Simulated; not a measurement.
# Ni3B6Pr2, a composed functional: a self-consistent calculation at fixed positions

Program: an electronic-structure code (development build), plane waves with its own PAW datasets. The cell is a known structure type with other elements put in, at an estimated volume. It was generated, and needn't be a real material.

## Input

Lengths are in Å, energies in eV and positions fractional. Keys for the starting density, mixing and convergence are left out.

```yaml
crystal:
  lattice:
    - [3.911638, 4.412709, 0.0]
    - [3.911638, -4.412709, 0.0]
    - [0.0, 0.0, -3.531603]
  atoms:
    - { symbol: Ni, position: [0.236, 0.236, 0.0] }
    - { symbol: Ni, position: [0.764, 0.764, 0.0] }
    - { symbol: B, position: [0.391, 0.077, 0.5] }
    - { symbol: B, position: [0.609, 0.923, 0.5] }
    - { symbol: B, position: [0.077, 0.391, 0.5] }
    - { symbol: B, position: [0.923, 0.609, 0.5] }
    - { symbol: B, position: [0.376, 0.376, 0.5] }
    - { symbol: B, position: [0.624, 0.624, 0.5] }
    - { symbol: Pr, position: [0.274, 0.726, 0.0] }
    - { symbol: Pr, position: [0.726, 0.274, 0.0] }
    - { symbol: Ni, position: [0.0, 0.0, 0.5] }
kpoints:
  mp_grid: { grid: [3, 3, 5], shift: [0.5, 0.5, 0.0] }
magnetization:
  spin_polarized: false
scf:
  occupations: { method: fermi_dirac, width: 0.044 }
  lower_state_search: standard
hamiltonian:
  pseudopotentials: { kind: paw }
  xc: { exchange: r2scan, correlation: pbe }
basis:
  ecutwfc: 500
```

## Result

- Free energy: -32372.3139 eV per cell, -2942.9376 eV per atom (its zero depends on the PAW datasets)
- Energy extrapolated to zero smearing: -32372.2556 eV per cell
- Valence electrons: 98
- k-points at the start of the run: 12
- Spin: not polarised

Electrons near each atom are the smooth valence density's integral over a sphere (radii in Å: Ni 1.38, B 1.15, Pr 1.40). The spheres may overlap, only waves up to 11 Å⁻¹ are summed, and the values aren't ionic charges.

| Atom | Electrons |
|---|---|
| Ni 1 | 18.19 |
| Ni 2 | 18.19 |
| B 3 | 3.20 |
| B 4 | 3.20 |
| B 5 | 3.20 |
| B 6 | 3.20 |
| B 7 | 3.22 |
| B 8 | 3.22 |
| Pr 9 | 10.52 |
| Pr 10 | 10.52 |
| Ni 11 | 17.85 |

Long-wave Fourier components of the smooth valence density, as its integral over the cell times exp(-iG·r), in electrons:

| h k l | d, Å | Re | Im |
|---|---|---|---|
| 0 1 0 | 5.854 | 13.5 | 0.00 |
| 1 0 0 | 5.854 | 13.5 | 0.00 |
| 1 -1 0 | 4.413 | 31.6 | 0.00 |
| 1 1 0 | 3.912 | -6.94 | 0.00 |
| 0 0 1 | 3.532 | 17.8 | 0.00 |
| 0 1 1 | 3.024 | -11.2 | 0.00 |
| 0 1 -1 | 3.024 | -11.2 | 0.00 |
| 1 0 1 | 3.024 | -11.2 | 0.00 |
| 1 0 -1 | 3.024 | -11.2 | 0.00 |
| 0 2 0 | 2.927 | -20.9 | 0.00 |
| 2 0 0 | 2.927 | -20.9 | 0.00 |
| 1 -1 1 | 2.757 | 3.39 | 0.00 |
| 1 -1 -1 | 2.757 | 3.39 | 0.00 |
| 1 -2 0 | 2.754 | 17.3 | 0.00 |

This state isn't known to be the ground state.
